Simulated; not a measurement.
# Bi4C10Ge2, r2SCAN: a self-consistent calculation at fixed positions

Program: an electronic-structure code (development build), plane waves with its own PAW datasets. The cell is a known structure type with other elements put in, at an estimated volume, with no exact symmetry. It was generated, and needn't be a real material.

## Input

Lengths are in Å, energies in eV and positions fractional. Keys for the starting density, mixing and convergence are left out.

```yaml
crystal:
  lattice:
    - [-0.04675853, 5.59333524, 0.07323748]
    - [7.95204236, -2.86334946, -0.14423591]
    - [0.07385562, -0.0716772, -5.24692059]
  atoms:
    - { symbol: Bi, position: [0.390782, 0.327284, 0.746193] }
    - { symbol: Bi, position: [0.604174, 0.66586, 0.251396] }
    - { symbol: Bi, position: [0.062407, 0.660399, 0.747244] }
    - { symbol: Bi, position: [0.938032, 0.3312, 0.254624] }
    - { symbol: C, position: [0.570941, 0.000851, 0.457917] }
    - { symbol: C, position: [0.425606, 0.999432, 0.973026] }
    - { symbol: C, position: [0.267333, 0.188689, 0.327021] }
    - { symbol: C, position: [0.734337, 0.809004, 0.824041] }
    - { symbol: C, position: [0.066958, 0.805325, 0.332066] }
    - { symbol: C, position: [0.946029, 0.199016, 0.827937] }
    - { symbol: Ge, position: [0.682398, 0.000573, 0.789136] }
    - { symbol: Ge, position: [0.306205, 0.992221, 0.294083] }
    - { symbol: C, position: [0.732579, 0.509314, 0.534191] }
    - { symbol: C, position: [0.269389, 0.501346, 0.034686] }
    - { symbol: C, position: [0.235663, 0.496004, 0.5174] }
    - { symbol: C, position: [0.774027, 0.511084, 0.027554] }
kpoints:
  mp_grid: { grid: [4, 3, 4], shift: [0.0, 0.0, 0.0] }
magnetization:
  spin_polarized: false
scf:
  occupations: { method: fermi_dirac }
  lower_state_search: "off"
hamiltonian:
  pseudopotentials: { kind: paw }
  xc: r2scan
basis:
  ecutwfc: 500
```

## Result

- Free energy: -60720.6965 eV per cell, -3795.0435 eV per atom (its zero depends on the PAW datasets)
- Energy extrapolated to zero smearing: -60720.5276 eV per cell
- Valence electrons: 128
- k-points at the start of the run: 26
- Spin: not polarised

Electrons near each atom are the smooth valence density's integral over a sphere (radii in Å: Bi 1.40, C 1.06, Ge 1.40). The spheres may overlap, only waves up to 11 Å⁻¹ are summed, and the values aren't ionic charges.

| Atom | Electrons |
|---|---|
| Bi 1 | 12.94 |
| Bi 2 | 13.00 |
| Bi 3 | 13.00 |
| Bi 4 | 12.95 |
| C 5 | 3.95 |
| C 6 | 3.85 |
| C 7 | 3.61 |
| C 8 | 3.61 |
| C 9 | 3.73 |
| C 10 | 3.57 |
| Ge 11 | 14.79 |
| Ge 12 | 15.19 |
| C 13 | 3.65 |
| C 14 | 3.58 |
| C 15 | 3.62 |
| C 16 | 3.58 |

Long-wave Fourier components of the smooth valence density, as its integral over the cell times exp(-iG·r), in electrons:

| h k l | d, Å | Re | Im |
|---|---|---|---|
| 0 1 0 | 7.926 | -2.75 | 0.35 |
| 1 -1 0 | 5.300 | -6.77 | 0.14 |
| 1 0 0 | 5.246 | -6.27 | -0.98 |
| 0 0 1 | 5.244 | -1.41 | -0.39 |
| 0 1 1 | 4.429 | 0.97 | -0.10 |
| 0 1 -1 | 4.319 | -0.82 | 0.23 |
| 0 2 0 | 3.963 | 10.5 | -0.56 |
| 1 -2 0 | 3.872 | -20.9 | 0.13 |
| 1 1 0 | 3.810 | -21.0 | -0.83 |
| 1 -1 -1 | 3.793 | 6.41 | 6.61 |
| 1 0 -1 | 3.738 | 6.53 | 6.55 |
| 1 0 1 | 3.680 | -6.80 | 6.06 |
| 1 -1 1 | 3.666 | -6.51 | 6.19 |
| 0 2 1 | 3.204 | 1.17 | -0.83 |

This state isn't known to be the ground state.
